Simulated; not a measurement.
# MnNb, r2SCAN +U: a self-consistent calculation at fixed positions

Program: an electronic-structure code (development build), plane waves with its own PAW datasets. The cell is a known structure type with other elements put in, then strained and with its atoms displaced. It was generated, and needn't be a real material.

## Input

Lengths are in Å, energies in eV and positions fractional. Keys for the starting density, mixing and convergence are left out.

```yaml
crystal:
  lattice:
    - [3.129212, -0.017788, -0.024638]
    - [-0.017788, 3.012783, 0.021718]
    - [-0.024638, 0.021718, 3.103282]
  atoms:
    - { symbol: Mn, position: [0.992424, 0.017649, 0.982414] }
    - { symbol: Nb, position: [0.537102, 0.498497, 0.517436] }
kpoints:
  mp_grid: { grid: [6, 6, 6], shift: [0.5, 0.5, 0.5] }
magnetization:
  spin_polarized: true
scf:
  occupations: { method: gaussian, width: 0.0169 }
hamiltonian:
  pseudopotentials: { kind: paw }
  xc: r2scan
  hubbard:
    projectors: all-electron-ortho-atomic
    sites: [{ species: Mn, l: d, u_eff: 3.79 }]
basis:
  ecutwfc: 500
```

## Result

- Free energy: -8464.8396 eV per cell, -4232.4198 eV per atom (its zero depends on the PAW datasets)
- Energy extrapolated to zero smearing: -8464.8395 eV per cell
- Valence electrons: 28
- k-points at the start of the run: 108
- Spin: collinear
- Total spin moment of the cell: about 3.4 μB

Electrons near each atom are the smooth valence density's integral over a sphere (radii in Å: Mn 1.40, Nb 1.40). The spheres may overlap, only waves up to 11 Å⁻¹ are summed, and the values aren't ionic charges. The spin moments are the program's own, from other spheres that don't overlap.

| Atom | Electrons | Spin moment, μB |
|---|---|---|
| Mn 1 | 14.77 | 3.87 |
| Nb 2 | 11.70 | -0.46 |

Eigenvalues of the Hubbard occupation matrices (spin up; spin down):

- Mn 1 3d: 0.94 0.94 0.94 0.98 0.98; 0.12 0.13 0.14 0.15 0.15

Long-wave Fourier components of the smooth valence density, as its integral over the cell times exp(-iG·r), in electrons:

| h k l | d, Å | Re | Im |
|---|---|---|---|
| 1 0 0 | 3.129 | 3.67 | 2.18 |
| 0 0 1 | 3.103 | 3.48 | 1.96 |
| 0 1 0 | 3.012 | 3.48 | -1.23 |
| 1 0 -1 | 2.221 | 12.7 | -1.07 |
| 1 0 1 | 2.186 | 12.1 | -0.17 |
| 1 -1 0 | 2.183 | 12.2 | 0.25 |
| 0 1 1 | 2.177 | 12.4 | -0.43 |
| 1 1 0 | 2.158 | 12.2 | -1.45 |
| 0 1 -1 | 2.146 | 12.0 | -1.26 |
| 1 -1 -1 | 1.803 | 3.73 | 0.70 |
| 1 1 -1 | 1.772 | 3.61 | -0.80 |
| 1 1 1 | 1.771 | 3.82 | 1.22 |
| 1 -1 1 | 1.768 | 3.61 | 2.69 |
| 2 0 0 | 1.564 | 7.45 | -0.41 |

This state isn't known to be the ground state.
